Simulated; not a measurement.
# Cu2Al2S4, PBE: a self-consistent calculation at fixed positions

Program: an electronic-structure code (development build), plane waves with its own PAW datasets. The cell is strained, with displaced atoms. It was generated, and needn't be a real material.

## Input

Lengths are in Å, energies in eV and positions fractional. Keys for the starting density, mixing and convergence are left out.

```yaml
crystal:
  lattice:
    - [-0.011036, 5.337857, -0.038034]
    - [5.366516, -0.011036, 0.033642]
    - [2.644802, 2.700649, -5.262144]
  atoms:
    - { symbol: Cu, position: [0.007056, 0.00508, 0.994349] }
    - { symbol: Cu, position: [0.75078, 0.239792, 0.510165] }
    - { symbol: Al, position: [0.501854, 0.464374, 0.021797] }
    - { symbol: Al, position: [0.259396, 0.741083, 0.51049] }
    - { symbol: S, position: [0.389332, 0.396194, 0.735048] }
    - { symbol: S, position: [0.63198, 0.112843, 0.260626] }
    - { symbol: S, position: [0.877253, 0.861069, 0.757769] }
    - { symbol: S, position: [0.16177, 0.626463, 0.254816] }
kpoints:
  mp_grid: { grid: [4, 4, 4], shift: [0.0, 0.0, 0.0] }
magnetization:
  spin_polarized: false
scf:
  occupations: { method: fermi_dirac }
  lower_state_search: "off"
hamiltonian:
  pseudopotentials: { kind: paw }
  xc: pbe
basis:
  ecutwfc: 420
```

## Result

- Free energy: -17939.8827 eV per cell, -2242.4853 eV per atom (its zero depends on the PAW datasets)
- Energy extrapolated to zero smearing: -17939.8827 eV per cell
- Valence electrons: 68
- k-points at the start of the run: 36
- Spin: not polarised

Electrons near each atom are the smooth valence density's integral over a sphere (radii in Å: Cu 1.40, Al 1.40, S 1.32). The spheres may overlap, only waves up to 11 Å⁻¹ are summed, and the values aren't ionic charges.

| Atom | Electrons |
|---|---|
| Cu 1 | 18.67 |
| Cu 2 | 18.72 |
| Al 3 | 2.39 |
| Al 4 | 2.61 |
| S 5 | 5.57 |
| S 6 | 5.57 |
| S 7 | 5.50 |
| S 8 | 5.52 |

Long-wave Fourier components of the smooth valence density, as the integral over the cell of the density times exp(-iG·r), in electrons:

| h k l | d, Å | Re | Im |
|---|---|---|---|
| 0 0 1 | 5.259 | -0.66 | 1.59 |
| 0 1 0 | 4.804 | 16.1 | -15.3 |
| 1 0 1 | 4.787 | 14.3 | -14.6 |
| 0 1 1 | 4.756 | 15.4 | 15.0 |
| 1 0 0 | 4.733 | 14.5 | 14.5 |
| 1 -1 0 | 3.792 | 0.09 | 1.84 |
| 1 1 1 | 3.777 | -0.12 | -1.17 |
| 1 -1 1 | 3.104 | 31.7 | 9.19 |
| 1 1 2 | 3.070 | 29.1 | -12.1 |
| 1 1 0 | 3.066 | 31.3 | 10.7 |
| 1 -1 -1 | 3.049 | 29.4 | -11.7 |
| 0 1 -1 | 2.952 | 12.8 | 13.7 |
| 1 0 2 | 2.950 | 15.9 | 15.0 |
| 0 1 2 | 2.918 | 13.0 | -13.3 |

This state isn't known to be the ground state.
